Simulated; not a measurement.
# Pr2Ge3Tl6, PBE: a self-consistent calculation at fixed positions

Program: an electronic-structure code (development build), plane waves with its own PAW datasets. The cell is a known structure type with other elements put in, then strained and with its atoms displaced. It was generated, and needn't be a real material.

## Input

Lengths are in Å, energies in eV and positions fractional. Keys for the starting density, mixing and convergence are left out.

```yaml
crystal:
  lattice:
    - [8.740924, 0.051921, 0.002056]
    - [-4.325497, 7.588463, 0.079407]
    - [0.001101, 0.04973, 4.76472]
  atoms:
    - { symbol: Pr, position: [0.311126, 0.666603, 0.003049] }
    - { symbol: Pr, position: [0.625973, 0.324388, 0.014487] }
    - { symbol: Ge, position: [0.353172, 0.983522, 0.542666] }
    - { symbol: Ge, position: [0.636158, 0.636283, 0.464346] }
    - { symbol: Ge, position: [0.989687, 0.371008, 0.541868] }
    - { symbol: Tl, position: [0.717924, 0.0197, 0.529164] }
    - { symbol: Tl, position: [0.284516, 0.283423, 0.539544] }
    - { symbol: Tl, position: [0.999208, 0.674408, 0.519769] }
    - { symbol: Tl, position: [0.190991, 0.007114, 0.994522] }
    - { symbol: Tl, position: [0.784364, 0.766808, 0.972273] }
    - { symbol: Tl, position: [0.998599, 0.208319, 0.099277] }
kpoints:
  mp_grid: { grid: [3, 3, 4], shift: [0.5, 0.0, 0.0] }
magnetization:
  spin_polarized: false
scf:
  occupations: { method: fermi_dirac }
  lower_state_search: "off"
hamiltonian:
  pseudopotentials: { kind: paw }
  xc: pbe
basis:
  ecutwfc: 420
```

## Result

- Free energy: -95416.2032 eV per cell, -8674.2003 eV per atom (its zero depends on the PAW datasets)
- Energy extrapolated to zero smearing: -95415.5738 eV per cell
- Valence electrons: 146
- k-points at the start of the run: 19
- Spin: not polarised

Electrons near each atom are the smooth valence density's integral over a sphere (radii in Å: Pr 1.40, Ge 1.40, Tl 1.40). The spheres may overlap, only waves up to 11 Å⁻¹ are summed, and the values aren't ionic charges.

| Atom | Electrons |
|---|---|
| Pr 1 | 10.31 |
| Pr 2 | 10.32 |
| Ge 3 | 12.81 |
| Ge 4 | 12.81 |
| Ge 5 | 12.93 |
| Tl 6 | 11.31 |
| Tl 7 | 11.32 |
| Tl 8 | 11.36 |
| Tl 9 | 11.42 |
| Tl 10 | 11.39 |
| Tl 11 | 11.41 |

Long-wave Fourier components of the smooth valence density, as its integral over the cell times exp(-iG·r), in electrons:

| h k l | d, Å | Re | Im |
|---|---|---|---|
| 1 0 0 | 7.619 | 9.76 | -1.38 |
| 0 1 0 | 7.613 | 4.55 | -1.19 |
| 1 -1 0 | 7.542 | 6.00 | -2.53 |
| 0 0 1 | 4.764 | -18.3 | 4.37 |
| 1 1 0 | 4.412 | -15.9 | -19.7 |
| 2 -1 0 | 4.370 | -18.8 | 22.3 |
| 1 -2 0 | 4.367 | -15.2 | -13.2 |
| 0 1 1 | 4.077 | 3.37 | 4.04 |
| 1 0 1 | 4.059 | 5.53 | -3.09 |
| 1 -1 -1 | 4.046 | 4.96 | 1.66 |
| 1 0 -1 | 4.020 | -2.01 | -0.71 |
| 1 -1 1 | 4.009 | 14.0 | -7.97 |
| 0 1 -1 | 4.001 | 7.39 | -1.44 |
| 2 0 0 | 3.810 | -11.6 | -2.87 |

This state isn't known to be the ground state.
